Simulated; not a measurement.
# Fe2B2As6, a composed functional: a self-consistent calculation at fixed positions

Program: an electronic-structure code (development build), plane waves with its own PAW datasets. The cell is a known structure type with other elements put in, then strained and with its atoms displaced. It was generated, and needn't be a real material.

## Input

Lengths are in Å, energies in eV and positions fractional. Keys for the starting density, mixing and convergence are left out.

```yaml
crystal:
  lattice:
    - [5.864282, -0.071143, 0.005131]
    - [-2.993753, 5.171798, -0.056943]
    - [0.046431, -3.489696, 6.249401]
  atoms:
    - { symbol: Fe, position: [0.998786, 0.990925, 0.009239] }
    - { symbol: Fe, position: [0.465355, 0.968617, 0.47914] }
    - { symbol: B, position: [0.250921, 0.502069, 0.739719] }
    - { symbol: B, position: [0.740141, 0.492455, 0.242748] }
    - { symbol: As, position: [0.549555, 0.49877, 0.752995] }
    - { symbol: As, position: [0.236278, 0.766607, 0.741627] }
    - { symbol: As, position: [0.952821, 0.193485, 0.744408] }
    - { symbol: As, position: [0.453475, 0.49297, 0.259517] }
    - { symbol: As, position: [0.742828, 0.218331, 0.252996] }
    - { symbol: As, position: [0.041724, 0.797616, 0.251907] }
kpoints:
  mp_grid: { grid: [2, 3, 2], shift: [0, 0, 0] }
magnetization:
  spin_polarized: false
scf:
  occupations: { method: methfessel_paxton, width: 0.0772 }
hamiltonian:
  pseudopotentials: { kind: paw }
  xc:
    exchange: pbe
    correlation: pbe
    exx: { coeff: 0.408, omega: 0.301 }
basis:
  ecutwfc: 420
```

## Result

The hybrid ran on the mesh above. Its free energy and density were then corrected to a 4×4×3 mesh, by adding the change that a PBE run showed between the two meshes.

- Free energy: -38402.6667 eV per cell, -3840.2667 eV per atom (its zero depends on the PAW datasets)
- Valence electrons: 128
- k-points at the start of the run: 8
- Spin: not polarised

Electrons near each atom are the smooth valence density's integral over a sphere (radii in Å: Fe 1.40, B 1.15, As 1.40). The spheres may overlap, only waves up to 11 Å⁻¹ are summed, and the values aren't ionic charges.

| Atom | Electrons |
|---|---|
| Fe 1 | 15.41 |
| Fe 2 | 15.42 |
| B 3 | 4.28 |
| B 4 | 4.37 |
| As 5 | 14.26 |
| As 6 | 14.47 |
| As 7 | 14.17 |
| As 8 | 14.39 |
| As 9 | 14.37 |
| As 10 | 14.36 |

Long-wave Fourier components of the smooth valence density, as its integral over the cell times exp(-iG·r), in electrons:

| h k l | d, Å | Re | Im |
|---|---|---|---|
| 0 0 1 | 6.212 | -2.08 | -2.79 |
| 0 1 -1 | 4.977 | 1.82 | 1.11 |
| 1 -1 0 | 4.945 | 0.53 | -2.34 |
| 1 0 0 | 4.854 | 0.87 | -2.25 |
| 1 -1 1 | 4.527 | 9.59 | -0.01 |
| 0 1 0 | 4.457 | 9.68 | 3.15 |
| 1 0 -1 | 4.450 | 12.2 | 1.29 |
| 0 1 -2 | 3.487 | 38.9 | 3.18 |
| 1 -1 -1 | 3.433 | 40.2 | -1.93 |
| 1 0 1 | 3.405 | 36.2 | 5.75 |
| 0 0 2 | 3.106 | -41.6 | 1.80 |
| 1 -1 2 | 3.035 | 0.43 | -1.90 |
| 1 0 -2 | 3.010 | 0.47 | 3.41 |
| 1 -2 1 | 2.987 | -4.75 | -1.32 |

This state isn't known to be the ground state.
